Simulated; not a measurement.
# O3Sn2K2, a composed functional: a self-consistent calculation at fixed positions

Program: an electronic-structure code (development build), plane waves with its own PAW datasets. The cell is strained, with displaced atoms. It was generated, and needn't be a real material.

## Input

Lengths are in Å, energies in eV and positions fractional. Keys for the starting density, mixing and convergence are left out.

```yaml
crystal:
  lattice:
    - [3.067333, 1.86979, 4.960659]
    - [-2.934298, 1.838085, 4.888575]
    - [0.039061, -3.428275, 4.823194]
  atoms:
    - { symbol: O, position: [0.987647, 0.013225, 0.520994] }
    - { symbol: O, position: [0.449333, 0.006562, 0.037323] }
    - { symbol: O, position: [0.997383, 0.51881, 0.985977] }
    - { symbol: Sn, position: [0.256321, 0.248524, 0.235213] }
    - { symbol: Sn, position: [0.745659, 0.747644, 0.773442] }
    - { symbol: K, position: [0.991654, 0.040314, 0.985868] }
    - { symbol: K, position: [0.49311, 0.506552, 0.510548] }
kpoints:
  mp_grid: { grid: [4, 4, 4], shift: [0.0, 0.5, 0.5] }
magnetization:
  spin_polarized: false
scf:
  occupations: { method: fermi_dirac }
  lower_state_search: "off"
hamiltonian:
  pseudopotentials: { kind: paw }
  xc: { exchange: pbe, correlation: lyp }
basis:
  ecutwfc: 420
```

## Result

- Free energy: -16826.0735 eV per cell, -2403.7248 eV per atom (its zero depends on the PAW datasets)
- Energy extrapolated to zero smearing: -16826.0735 eV per cell
- Valence electrons: 64
- k-points at the start of the run: 32
- Spin: not polarised

Electrons near each atom are the smooth valence density's integral over a sphere (radii in Å: O 0.95, Sn 1.40, K 1.40). The spheres may overlap, only waves up to 11 Å⁻¹ are summed, and the values aren't ionic charges.

| Atom | Electrons |
|---|---|
| O 1 | 5.58 |
| O 2 | 5.75 |
| O 3 | 5.68 |
| Sn 4 | 12.58 |
| Sn 5 | 12.35 |
| K 6 | 7.84 |
| K 7 | 7.84 |

Long-wave Fourier components of the smooth valence density, as its integral over the cell times exp(-iG·r), in electrons:

| h k l | d, Å | Re | Im |
|---|---|---|---|
| 1 0 0 | 4.996 | 5.12 | -1.17 |
| 0 0 1 | 4.908 | 7.92 | 0.93 |
| 0 1 0 | 4.894 | 5.26 | -1.49 |
| 1 1 1 | 4.887 | -18.3 | 0.31 |
| 1 1 0 | 4.363 | -12.9 | -2.37 |
| 1 0 1 | 4.242 | -12.9 | 1.83 |
| 0 1 1 | 4.185 | -13.0 | -1.53 |
| 2 1 1 | 3.060 | 21.7 | 1.03 |
| 1 0 -1 | 3.049 | 22.7 | -3.00 |
| 0 1 -1 | 3.023 | 21.6 | 0.63 |
| 1 -1 0 | 3.000 | 21.8 | 0.21 |
| 1 2 1 | 2.993 | 21.2 | -2.11 |
| 1 1 2 | 2.958 | 20.9 | -2.21 |
| 2 1 0 | 2.640 | 4.76 | 2.12 |

This state isn't known to be the ground state.
